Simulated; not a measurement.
# Pb2Au4, a composed functional: a self-consistent calculation at fixed positions

Program: an electronic-structure code (development build), plane waves with its own PAW datasets. The cell is a slab in vacuum. It was generated, and needn't be a real material.

## Input

Lengths are in Å, energies in eV and positions fractional. Keys for the starting density, mixing and convergence are left out.

```yaml
crystal:
  lattice:
    - [5.64016, 0.0, 0.0]
    - [3.057721, 5.147954, 0.0]
    - [0.0, 0.0, 15.97688]
  atoms:
    - { symbol: Pb, position: [0.197257, 0.239205, 0.151134] }
    - { symbol: Pb, position: [0.493426, 0.59574, 0.213541] }
    - { symbol: Au, position: [0.691494, 0.707646, 0.055078] }
    - { symbol: Au, position: [0.190463, 0.724989, 0.053034] }
    - { symbol: Au, position: [0.902641, 0.884358, 0.197837] }
    - { symbol: Au, position: [0.689057, 0.206488, 0.048443] }
kpoints:
  mp_grid: { grid: [4, 4, 1], shift: [0.0, 0.5, 0.0] }
magnetization:
  spin_polarized: false
scf:
  occupations: { method: fermi_dirac }
  lower_state_search: "off"
hamiltonian:
  pseudopotentials: { kind: paw }
  xc: { exchange: r2scan, correlation: pbe }
basis:
  ecutwfc: 500
```

## Result

- Free energy: -76481.9461 eV per cell, -12746.9910 eV per atom (its zero depends on the PAW datasets)
- Energy extrapolated to zero smearing: -76481.9077 eV per cell
- Valence electrons: 104
- k-points at the start of the run: 8
- Spin: not polarised

Electrons near each atom are the smooth valence density's integral over a sphere (radii in Å: Pb 1.40, Au 1.40). The spheres may overlap, only waves up to 11 Å⁻¹ are summed, and the values aren't ionic charges.

| Atom | Electrons |
|---|---|
| Pb 1 | 11.85 |
| Pb 2 | 11.91 |
| Au 3 | 17.76 |
| Au 4 | 17.82 |
| Au 5 | 17.78 |
| Au 6 | 17.73 |

Long-wave Fourier components of the smooth valence density, as its integral over the cell times exp(-iG·r), in electrons:

| h k l | d, Å | Re | Im |
|---|---|---|---|
| 0 0 1 | 15.977 | 70.0 | -60.0 |
| 0 0 2 | 7.988 | 12.6 | -60.5 |
| 0 0 3 | 5.326 | -4.39 | -25.9 |
| 0 1 0 | 5.148 | 1.34 | 21.7 |
| 1 1 0 | 5.041 | 16.3 | 13.8 |
| 0 1 1 | 4.900 | 12.8 | 10.7 |
| 0 1 -1 | 4.900 | -12.8 | 15.2 |
| 1 0 0 | 4.849 | -0.03 | 13.1 |
| 1 1 1 | 4.808 | 18.1 | 0.98 |
| 1 1 -1 | 4.808 | 2.27 | 17.1 |
| 1 0 1 | 4.640 | 2.75 | 7.71 |
| 1 0 -1 | 4.640 | -6.22 | 13.5 |
| 0 1 2 | 4.327 | 5.95 | -1.03 |
| 0 1 -2 | 4.327 | -12.5 | 3.23 |

This state isn't known to be the ground state.
